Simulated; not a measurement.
# Rh4As4, PBEsol: a self-consistent calculation at fixed positions

Program: an electronic-structure code (development build), plane waves with its own PAW datasets. The cell is a known structure type with other elements put in, at an estimated volume. It was generated, and needn't be a real material.

## Input

Lengths are in Å, energies in eV and positions fractional. Keys for the starting density, mixing and convergence are left out.

```yaml
crystal:
  lattice:
    - [5.45334601, 0.0, 0.0]
    - [0.0, 6.05359896, 0.0]
    - [0.0, 0.0, 3.59893767]
  atoms:
    - { symbol: Rh, position: [0.002, 0.2002, 0.25], spin: 1, spin_axis: [0.10833, 0.63226, -0.76714] }
    - { symbol: Rh, position: [0.998, 0.7998, 0.75], spin: 1, spin_axis: [-0.75435, 0.60142, 0.26316] }
    - { symbol: Rh, position: [0.502, 0.2998, 0.25], spin: 1, spin_axis: [-0.62933, -0.19752, 0.75162] }
    - { symbol: Rh, position: [0.498, 0.7002, 0.75], spin: 1, spin_axis: [0.03274, 0.37884, -0.92488] }
    - { symbol: As, position: [0.1996, 0.5867, 0.25] }
    - { symbol: As, position: [0.8004, 0.4133, 0.75] }
    - { symbol: As, position: [0.6996, 0.9133, 0.25] }
    - { symbol: As, position: [0.3004, 0.0867, 0.75] }
kpoints:
  mp_grid: { grid: [4, 3, 5], shift: [0.0, 0.0, 0.0] }
magnetization:
  noncollinear: true
  spin_orbit: false
scf:
  occupations: { method: fermi_dirac }
hamiltonian:
  pseudopotentials: { kind: paw }
  xc: pbesol
basis:
  ecutwfc: 420
```

## Result

- Free energy: -44611.0374 eV per cell, -5576.3797 eV per atom (its zero depends on the PAW datasets)
- Energy extrapolated to zero smearing: -44610.9580 eV per cell
- Valence electrons: 128
- k-points at the start of the run: 36
- Spin: spinor wavefunctions, with every site's spin moment under 0.01 μB

Electrons near each atom are the smooth valence density's integral over a sphere (radii in Å: Rh 1.40, As 1.40). The spheres may overlap, only waves up to 11 Å⁻¹ are summed, and the values aren't ionic charges.

| Atom | Electrons |
|---|---|
| Rh 1 | 16.66 |
| Rh 2 | 16.66 |
| Rh 3 | 16.66 |
| Rh 4 | 16.66 |
| As 5 | 14.47 |
| As 6 | 14.47 |
| As 7 | 14.47 |
| As 8 | 14.47 |

Long-wave Fourier components of the smooth valence density, as its integral over the cell times exp(-iG·r), in electrons:

| h k l | d, Å | Re | Im |
|---|---|---|---|
| 1 1 0 | 4.052 | 3.53 | 0.00 |
| 1 -1 0 | 4.052 | 3.53 | 0.00 |
| 0 1 1 | 3.094 | -20.6 | 0.00 |
| 0 1 -1 | 3.094 | 20.6 | 0.00 |
| 0 2 0 | 3.027 | -16.4 | 0.00 |
| 2 0 0 | 2.727 | 9.18 | 0.00 |
| 1 1 1 | 2.691 | 30.0 | 0.00 |
| 1 1 -1 | 2.691 | -30.0 | 0.00 |
| 1 -1 1 | 2.691 | 30.0 | 0.00 |
| 1 -1 -1 | 2.691 | -30.0 | 0.00 |
| 1 2 0 | 2.647 | -31.1 | 0.00 |
| 1 -2 0 | 2.647 | 31.1 | 0.00 |
| 2 1 0 | 2.486 | 9.93 | 0.00 |
| 2 -1 0 | 2.486 | -9.93 | 0.00 |

This state isn't known to be the ground state.
